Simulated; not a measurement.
# Sr2Mg2F8, PBE: a self-consistent calculation at fixed positions

Program: an electronic-structure code (development build), plane waves with its own PAW datasets. The cell matches entry 7218677 of the Crystallography Open Database, at 1.027 times its volume per atom.

## Input

Lengths are in Å, energies in eV and positions fractional. Keys for the starting density, mixing and convergence are left out.

```yaml
crystal:
  lattice:
    - [3.972266, 0.0, 0.0]
    - [1.986133, -7.308888, 0.0]
    - [0.0, 0.0, -5.688502]
  atoms:
    - { symbol: Sr, position: [0.34183, 0.31634, 0.95382] }
    - { symbol: Sr, position: [0.65817, 0.68366, 0.45382] }
    - { symbol: Mg, position: [0.9165, 0.167, 0.4052] }
    - { symbol: Mg, position: [0.0835, 0.833, 0.9052] }
    - { symbol: F, position: [0.8398, 0.3204, 0.687] }
    - { symbol: F, position: [0.1602, 0.6796, 0.187] }
    - { symbol: F, position: [0.0327, 0.9346, 0.5709] }
    - { symbol: F, position: [0.9673, 0.0654, 0.0709] }
    - { symbol: F, position: [0.7999, 0.4002, 0.2131] }
    - { symbol: F, position: [0.2001, 0.5998, 0.7131] }
    - { symbol: F, position: [0.4157, 0.1686, 0.387] }
    - { symbol: F, position: [0.5843, 0.8314, 0.887] }
kpoints:
  mp_grid: { grid: [5, 3, 3], shift: [0.5, 0.5, 0.5] }
magnetization:
  spin_polarized: false
scf:
  occupations: { method: fermi_dirac }
  lower_state_search: "off"
hamiltonian:
  pseudopotentials: { kind: paw }
  xc: pbe
basis:
  ecutwfc: 420
```

## Result

- Free energy: -17425.2037 eV per cell, -1452.1003 eV per atom (its zero depends on the PAW datasets)
- Energy extrapolated to zero smearing: -17425.2037 eV per cell
- Valence electrons: 96
- k-points at the start of the run: 16
- Spin: not polarised

Electrons near each atom are the smooth valence density's integral over a sphere (radii in Å: Sr 1.40, Mg 1.40, F 0.96). The spheres may overlap, only waves up to 11 Å⁻¹ are summed, and the values aren't ionic charges.

| Atom | Electrons |
|---|---|
| Sr 1 | 7.99 |
| Sr 2 | 7.99 |
| Mg 3 | 9.95 |
| Mg 4 | 9.95 |
| F 5 | 6.75 |
| F 6 | 6.75 |
| F 7 | 6.76 |
| F 8 | 6.76 |
| F 9 | 6.75 |
| F 10 | 6.75 |
| F 11 | 6.75 |
| F 12 | 6.75 |

Long-wave Fourier components of the smooth valence density, as its integral over the cell times exp(-iG·r), in electrons:

| h k l | d, Å | Re | Im |
|---|---|---|---|
| 0 1 0 | 7.309 | 4.57 | 0.00 |
| 0 1 1 | 4.489 | -10.6 | 6.68 |
| 0 1 -1 | 4.489 | 10.6 | 6.68 |
| 1 0 0 | 3.833 | 18.8 | 0.00 |
| 1 1 0 | 3.833 | 18.8 | 0.00 |
| 0 2 0 | 3.654 | -17.3 | 0.00 |
| 1 0 1 | 3.179 | 5.34 | -8.72 |
| 1 0 -1 | 3.179 | -5.34 | -8.72 |
| 1 1 1 | 3.179 | -5.34 | 8.72 |
| 1 1 -1 | 3.179 | 5.34 | 8.72 |
| 1 2 0 | 3.079 | -1.46 | 0.00 |
| 1 -1 0 | 3.079 | -1.46 | 0.00 |
| 0 2 1 | 3.075 | -16.5 | 16.0 |
| 0 2 -1 | 3.075 | 16.5 | 16.0 |

This state isn't known to be the ground state.
